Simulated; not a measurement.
# Os2Si2La, PBEsol: a self-consistent calculation at fixed positions

Program: an electronic-structure code (development build), plane waves with its own PAW datasets. The cell matches entry 1538243 of the Crystallography Open Database, at 0.985 times its volume per atom.

## Input

Lengths are in Å, energies in eV and positions fractional. Keys for the starting density, mixing and convergence are left out.

```yaml
crystal:
  lattice:
    - [0.0, 4.178532, 0.0]
    - [4.178532, 0.0, 0.0]
    - [2.089266, 2.089266, -5.005333]
  atoms:
    - { symbol: Os, position: [0.75, 0.25, 0.5] }
    - { symbol: Os, position: [0.25, 0.75, 0.5] }
    - { symbol: Si, position: [0.375, 0.375, 0.25] }
    - { symbol: Si, position: [0.625, 0.625, 0.75] }
    - { symbol: La, position: [0.0, 0.0, 0.0] }
kpoints:
  mp_grid: { grid: [5, 5, 4], shift: [0.0, 0.0, 0.5] }
magnetization:
  spin_polarized: false
scf:
  occupations: { method: fermi_dirac }
  lower_state_search: "off"
hamiltonian:
  pseudopotentials: { kind: paw }
  xc: pbesol
basis:
  ecutwfc: 420
```

## Result

- Free energy: -29909.8081 eV per cell, -5981.9616 eV per atom (its zero depends on the PAW datasets)
- Energy extrapolated to zero smearing: -29909.7548 eV per cell
- Valence electrons: 51
- k-points at the start of the run: 30
- Spin: not polarised

Electrons near each atom are the smooth valence density's integral over a sphere (radii in Å: Os 1.40, Si 1.40, La 1.40). The spheres may overlap, only waves up to 11 Å⁻¹ are summed, and the values aren't ionic charges.

| Atom | Electrons |
|---|---|
| Os 1 | 15.06 |
| Os 2 | 15.06 |
| Si 3 | 3.97 |
| Si 4 | 3.97 |
| La 5 | 8.29 |

Long-wave Fourier components of the smooth valence density, as its integral over the cell times exp(-iG·r), in electrons:

| h k l | d, Å | Re | Im |
|---|---|---|---|
| 0 0 1 | 5.005 | -18.6 | 0.00 |
| 0 1 0 | 3.856 | 3.14 | 0.00 |
| 0 1 1 | 3.856 | 3.14 | 0.00 |
| 1 0 0 | 3.856 | 3.14 | 0.00 |
| 1 0 1 | 3.856 | 3.14 | 0.00 |
| 1 1 1 | 2.955 | -11.9 | 0.00 |
| 1 -1 0 | 2.955 | -11.9 | 0.00 |
| 0 1 2 | 2.607 | 4.00 | 0.00 |
| 0 1 -1 | 2.607 | 4.00 | 0.00 |
| 1 0 2 | 2.607 | 4.00 | 0.00 |
| 1 0 -1 | 2.607 | 4.00 | 0.00 |
| 1 1 0 | 2.544 | 17.8 | 0.00 |
| 1 1 2 | 2.544 | 17.8 | 0.00 |
| 1 -1 1 | 2.544 | 17.8 | 0.00 |

This state isn't known to be the ground state.
